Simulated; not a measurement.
# S6Hf2, PBEsol with spin-orbit coupling: a self-consistent calculation at fixed positions

Program: an electronic-structure code (development build), plane waves with its own PAW datasets. The cell is a known structure type with other elements put in, at an estimated volume. It was generated, and needn't be a real material.

## Input

Lengths are in Å, energies in eV and positions fractional. Keys for the starting density, mixing and convergence are left out.

```yaml
crystal:
  lattice:
    - [6.666582, 0.0, 0.0]
    - [-3.333291, 5.77343, 0.0]
    - [0.0, 0.0, 3.805605]
  atoms:
    - { symbol: S, position: [0.3877, 0.3019, 0.25] }
    - { symbol: S, position: [0.0858, 0.3877, 0.75] }
    - { symbol: S, position: [0.6981, 0.0858, 0.25] }
    - { symbol: S, position: [0.6123, 0.6981, 0.75] }
    - { symbol: S, position: [0.9142, 0.6123, 0.25] }
    - { symbol: S, position: [0.3019, 0.9142, 0.75] }
    - { symbol: Hf, position: [0.3333, 0.6667, 0.25] }
    - { symbol: Hf, position: [0.6666, 0.3333, 0.75] }
kpoints:
  mp_grid: { grid: [3, 3, 5], shift: [0.0, 0.0, 0.0] }
magnetization:
  noncollinear: true
  spin_orbit: true
scf:
  occupations: { method: gaussian, width: 0.0511 }
hamiltonian:
  pseudopotentials: { kind: paw_fr }
  xc: pbesol
basis:
  ecutwfc: 420
```

## Result

- Free energy: -36548.4992 eV per cell, -4568.5624 eV per atom (its zero depends on the PAW datasets)
- Energy extrapolated to zero smearing: -36548.4920 eV per cell
- Valence electrons: 88
- k-points at the start of the run: 15
- Spin: spinor wavefunctions, with every site's spin moment under 0.01 μB

Electrons near each atom are the smooth valence density's integral over a sphere (radii in Å: S 1.32, Hf 1.40). The spheres may overlap, only waves up to 11 Å⁻¹ are summed, and the values aren't ionic charges.

| Atom | Electrons |
|---|---|
| S 1 | 5.30 |
| S 2 | 5.30 |
| S 3 | 5.30 |
| S 4 | 5.30 |
| S 5 | 5.30 |
| S 6 | 5.30 |
| Hf 7 | 24.17 |
| Hf 8 | 24.17 |

Long-wave Fourier components of the smooth valence density, as its integral over the cell times exp(-iG·r), in electrons:

| h k l | d, Å | Re | Im |
|---|---|---|---|
| 0 1 0 | 5.773 | -24.9 | 0.00 |
| 1 0 0 | 5.773 | -24.9 | -0.01 |
| 1 -1 0 | 5.773 | -24.9 | -0.01 |
| 1 1 0 | 3.333 | 30.2 | 0.01 |
| 1 -2 0 | 3.333 | 30.2 | 0.01 |
| 2 -1 0 | 3.333 | 30.2 | 0.02 |
| 0 1 1 | 3.177 | 26.5 | 0.00 |
| 0 1 -1 | 3.177 | -26.5 | 0.00 |
| 1 0 1 | 3.177 | -26.5 | -0.01 |
| 1 0 -1 | 3.177 | 26.5 | 0.01 |
| 1 -1 1 | 3.177 | 26.5 | 0.01 |
| 1 -1 -1 | 3.177 | -26.5 | -0.01 |
| 0 2 0 | 2.887 | -17.6 | 0.00 |
| 2 0 0 | 2.887 | -17.6 | -0.01 |

This state isn't known to be the ground state.
